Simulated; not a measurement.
# SnHfPd, r2SCAN: a self-consistent calculation at fixed positions

Program: an electronic-structure code (development build), plane waves with its own PAW datasets. The cell is disordered. It was generated, and needn't be a real material.

## Input

Lengths are in Å, energies in eV and positions fractional. Keys for the starting density, mixing and convergence are left out.

```yaml
crystal:
  lattice:
    - [4.35146, -0.436015, 0.27636]
    - [0.009245, 3.876357, -0.341896]
    - [0.45323, -0.087843, 4.01449]
  atoms:
    - { symbol: Sn, position: [0.43529, 0.905379, 0.009629] }
    - { symbol: Hf, position: [0.856526, 0.479781, 0.188114] }
    - { symbol: Pd, position: [0.073521, 0.0449, 0.604683] }
kpoints:
  mp_grid: { grid: [4, 5, 5], shift: [0.5, 0.5, 0.0] }
magnetization:
  spin_polarized: false
scf:
  occupations: { method: fermi_dirac }
  lower_state_search: "off"
hamiltonian:
  pseudopotentials: { kind: paw }
  xc: r2scan
basis:
  ecutwfc: 500
```

## Result

- Free energy: -28757.6711 eV per cell, -9585.8904 eV per atom (its zero depends on the PAW datasets)
- Energy extrapolated to zero smearing: -28757.6388 eV per cell
- Valence electrons: 58
- k-points at the start of the run: 50
- Spin: not polarised

Electrons near each atom are the smooth valence density's integral over a sphere (radii in Å: Sn 1.40, Hf 1.40, Pd 1.40). The spheres may overlap, only waves up to 11 Å⁻¹ are summed, and the values aren't ionic charges.

| Atom | Electrons |
|---|---|
| Sn 1 | 12.48 |
| Hf 2 | 23.82 |
| Pd 3 | 17.42 |

Long-wave Fourier components of the smooth valence density, as the integral over the cell of the density times exp(-iG·r), in electrons:

| h k l | d, Å | Re | Im |
|---|---|---|---|
| 1 0 0 | 4.298 | 16.3 | 5.75 |
| 0 0 1 | 3.961 | 6.66 | -10.7 |
| 0 1 0 | 3.854 | 1.63 | -0.83 |
| 1 0 1 | 3.190 | 3.81 | 3.17 |
| 1 -1 0 | 2.999 | -8.93 | -12.6 |
| 0 1 -1 | 2.900 | -8.72 | -15.6 |
| 1 1 0 | 2.755 | -4.46 | -27.5 |
| 1 0 -1 | 2.697 | -25.0 | 8.66 |
| 0 1 1 | 2.643 | -7.74 | 25.8 |
| 1 -1 1 | 2.643 | -28.4 | 15.7 |
| 1 1 1 | 2.307 | -19.0 | 5.96 |
| 1 1 -1 | 2.220 | -3.20 | -15.4 |
| 1 -1 -1 | 2.200 | -8.21 | -15.7 |
| 2 0 0 | 2.149 | 5.84 | 10.4 |

This state isn't known to be the ground state.
